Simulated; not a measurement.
# Rh2Sn2, r2SCANh: a self-consistent calculation at fixed positions

Program: an electronic-structure code (development build), plane waves with its own PAW datasets. The cell matches entry 9008915 of the Crystallography Open Database, at 0.967 times its volume per atom.

## Input

Lengths are in Å, energies in eV and positions fractional. Keys for the starting density, mixing and convergence are left out.

```yaml
crystal:
  lattice:
    - [4.29195044, 0.0, 0.0]
    - [-2.14597522, 3.71693786, 0.0]
    - [0.0, 0.0, 5.49349878]
  atoms:
    - { symbol: Rh, position: [0.0, 0.0, 0.0] }
    - { symbol: Rh, position: [0.0, 0.0, 0.5] }
    - { symbol: Sn, position: [0.33333, 0.66667, 0.25] }
    - { symbol: Sn, position: [0.66666, 0.33333, 0.75] }
kpoints:
  mp_grid: { grid: [3, 3, 2], shift: [0, 0, 0] }
magnetization:
  spin_polarized: false
scf:
  occupations: { method: fermi_dirac }
hamiltonian:
  pseudopotentials: { kind: paw }
  xc: r2scanh
basis:
  ecutwfc: 500
```

## Result

The hybrid ran on the mesh above. Its free energy and density were then corrected to a 5×5×4 mesh, by adding the change that an r2SCAN run showed between the two meshes.

- Free energy: -24907.5462 eV per cell, -6226.8866 eV per atom (its zero depends on the PAW datasets)
- Valence electrons: 62
- k-points at the start of the run: 6
- Spin: not polarised

Electrons near each atom are the smooth valence density's integral over a sphere (radii in Å: Rh 1.40, Sn 1.40). The spheres may overlap, only waves up to 11 Å⁻¹ are summed, and the values aren't ionic charges.

| Atom | Electrons |
|---|---|
| Rh 1 | 16.24 |
| Rh 2 | 16.24 |
| Sn 3 | 12.16 |
| Sn 4 | 12.16 |

Long-wave Fourier components of the smooth valence density, as the integral over the cell of the density times exp(-iG·r), in electrons:

| h k l | d, Å | Re | Im |
|---|---|---|---|
| 0 1 0 | 3.717 | 15.5 | 0.00 |
| 1 0 0 | 3.717 | 15.5 | 0.00 |
| 1 -1 0 | 3.717 | 15.5 | 0.00 |
| 0 1 1 | 3.079 | 14.3 | 0.00 |
| 0 1 -1 | 3.079 | -14.3 | 0.00 |
| 1 0 1 | 3.079 | -14.3 | 0.00 |
| 1 0 -1 | 3.079 | 14.3 | 0.00 |
| 1 -1 1 | 3.079 | 14.3 | 0.00 |
| 1 -1 -1 | 3.079 | -14.3 | 0.00 |
| 0 0 2 | 2.747 | 4.72 | 0.00 |
| 0 1 2 | 2.209 | 21.3 | 0.00 |
| 0 1 -2 | 2.209 | 21.3 | 0.00 |
| 1 0 2 | 2.209 | 21.3 | 0.00 |
| 1 0 -2 | 2.209 | 21.3 | 0.00 |

This state isn't known to be the ground state.
